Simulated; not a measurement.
# Hg2Br2S2P2Zn2K2, a composed functional: a self-consistent calculation at fixed positions

Program: an electronic-structure code (development build), plane waves with its own PAW datasets. The cell is a stack of two films. It was generated, and needn't be a real material.

## Input

Lengths are in Å, energies in eV and positions fractional. Keys for the starting density, mixing and convergence are left out.

```yaml
crystal:
  lattice:
    - [9.158203, -0.149927, 0.024889]
    - [0.066457, -4.105521, 0.010992]
    - [0.02809, -0.027989, 10.114345]
  atoms:
    - { symbol: Hg, position: [0.632605, 0.784435, 0.287115] }
    - { symbol: Hg, position: [0.272836, 0.384576, 0.255425] }
    - { symbol: Br, position: [0.515351, 0.915719, 0.120565] }
    - { symbol: Br, position: [0.380351, 0.447366, 0.418347] }
    - { symbol: S, position: [0.80971, 0.801293, 0.453072] }
    - { symbol: S, position: [0.074625, 0.410057, 0.085165] }
    - { symbol: P, position: [0.17788, 0.720869, 0.636573] }
    - { symbol: P, position: [0.663134, 0.13183, 0.745902] }
    - { symbol: Zn, position: [0.667175, 0.630764, 0.649874] }
    - { symbol: Zn, position: [0.180321, 0.117914, 0.782237] }
    - { symbol: K, position: [0.943725, 0.670576, 0.881565] }
    - { symbol: K, position: [0.398814, 0.647104, 0.928397] }
kpoints:
  mp_grid: { grid: [2, 5, 2], shift: [0.5, 0.0, 0.5] }
magnetization:
  spin_polarized: false
scf:
  occupations: { method: fermi_dirac }
  lower_state_search: "off"
hamiltonian:
  pseudopotentials: { kind: paw }
  xc: { exchange: rpbe, correlation: vwn5 }
basis:
  ecutwfc: 420
```

## Result

- Free energy: -46736.7713 eV per cell, -3894.7309 eV per atom (its zero depends on the PAW datasets)
- Energy extrapolated to zero smearing: -46736.6337 eV per cell
- Valence electrons: 118
- k-points at the start of the run: 10
- Spin: not polarised

Electrons near each atom are the smooth valence density's integral over a sphere (radii in Å: Hg 1.40, Br 1.40, S 1.32, P 1.39, Zn 1.40, K 1.40). The spheres may overlap, only waves up to 11 Å⁻¹ are summed, and the values aren't ionic charges.

| Atom | Electrons |
|---|---|
| Hg 1 | 19.04 |
| Hg 2 | 19.16 |
| Br 3 | 6.83 |
| Br 4 | 7.15 |
| S 5 | 5.24 |
| S 6 | 5.24 |
| P 7 | 4.23 |
| P 8 | 4.43 |
| Zn 9 | 11.35 |
| Zn 10 | 11.18 |
| K 11 | 7.92 |
| K 12 | 7.96 |

Long-wave Fourier components of the smooth valence density, as its integral over the cell times exp(-iG·r), in electrons:

| h k l | d, Å | Re | Im |
|---|---|---|---|
| 0 0 1 | 10.114 | -0.52 | -11.6 |
| 1 0 0 | 9.155 | -19.2 | -8.40 |
| 1 0 1 | 6.805 | 2.63 | 6.22 |
| 1 0 -1 | 6.769 | 12.1 | -31.6 |
| 0 0 2 | 5.057 | -34.3 | 9.24 |
| 2 0 0 | 4.577 | -20.3 | -19.4 |
| 1 0 2 | 4.437 | 14.0 | 8.27 |
| 1 0 -2 | 4.417 | 4.39 | 5.48 |
| 2 0 1 | 4.178 | 20.3 | 10.5 |
| 2 0 -1 | 4.162 | 13.2 | 3.18 |
| 0 1 0 | 4.104 | -15.3 | 19.0 |
| 0 1 1 | 3.810 | 1.60 | 4.29 |
| 0 1 -1 | 3.796 | 1.81 | -12.1 |
| 1 1 0 | 3.791 | -30.2 | -2.64 |

This state isn't known to be the ground state.
